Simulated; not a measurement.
# Cu2C4Rb2Pd, PBE: a self-consistent calculation at fixed positions

Program: an electronic-structure code (development build), plane waves with its own PAW datasets. The cell is a crystal's, with a point defect. It was generated, and needn't be a real material.

## Input

Lengths are in Å, energies in eV and positions fractional. Keys for the starting density, mixing and convergence are left out.

```yaml
crystal:
  lattice:
    - [4.972039, 0.014041, 0.077902]
    - [0.014041, 5.217235, -0.012093]
    - [0.131014, -0.020337, 8.606797]
  atoms:
    - { symbol: Cu, position: [0.491298, 0.489497, 2.0e-06] }
    - { symbol: Cu, position: [0.486426, 0.491806, 0.500966] }
    - { symbol: C, position: [0.108553, 0.510725, 0.504319] }
    - { symbol: C, position: [0.490551, 0.115853, 0.998056] }
    - { symbol: C, position: [0.871802, 0.499414, 0.499159] }
    - { symbol: C, position: [0.48154, 0.881405, 0.010738] }
    - { symbol: Rb, position: [0.977187, 0.003615, 0.248505] }
    - { symbol: Rb, position: [0.973543, 0.997564, 0.759517] }
    - { symbol: Pd, position: [0.526083, 0.995192, 0.53301] }
kpoints:
  mp_grid: { grid: [4, 4, 2], shift: [0.5, 0.5, 0.5] }
magnetization:
  spin_polarized: false
scf:
  occupations: { method: fermi_dirac }
  lower_state_search: "off"
hamiltonian:
  pseudopotentials: { kind: paw }
  xc: pbe
basis:
  ecutwfc: 420
```

## Result

- Free energy: -27756.8583 eV per cell, -3084.0954 eV per atom (its zero depends on the PAW datasets)
- Energy extrapolated to zero smearing: -27756.8406 eV per cell
- Valence electrons: 90
- k-points at the start of the run: 16
- Spin: not polarised

Electrons near each atom are the smooth valence density's integral over a sphere (radii in Å: Cu 1.40, C 1.06, Rb 1.40, Pd 1.40). The spheres may overlap, only waves up to 11 Å⁻¹ are summed, and the values aren't ionic charges.

| Atom | Electrons |
|---|---|
| Cu 1 | 18.55 |
| Cu 2 | 18.90 |
| C 3 | 4.44 |
| C 4 | 4.28 |
| C 5 | 4.41 |
| C 6 | 4.24 |
| Rb 7 | 7.45 |
| Rb 8 | 7.47 |
| Pd 9 | 17.13 |

Long-wave Fourier components of the smooth valence density, as its integral over the cell times exp(-iG·r), in electrons:

| h k l | d, Å | Re | Im |
|---|---|---|---|
| 0 0 1 | 8.604 | -16.1 | 3.48 |
| 0 1 0 | 5.217 | -7.25 | -1.34 |
| 1 0 0 | 4.970 | -38.2 | 1.81 |
| 0 1 -1 | 4.471 | -2.65 | -3.56 |
| 0 1 1 | 4.452 | -2.94 | 1.88 |
| 1 0 1 | 4.362 | 2.80 | -5.48 |
| 0 0 2 | 4.302 | 47.0 | -5.93 |
| 1 0 -1 | 4.247 | 3.92 | 0.26 |
| 1 1 0 | 3.609 | 19.9 | 6.84 |
| 1 -1 0 | 3.588 | 19.8 | 3.80 |
| 1 1 1 | 3.351 | 11.8 | -4.60 |
| 1 -1 1 | 3.343 | 12.2 | -5.39 |
| 0 1 -2 | 3.327 | -29.9 | 3.30 |
| 0 1 2 | 3.311 | -29.0 | -5.73 |

This state isn't known to be the ground state.
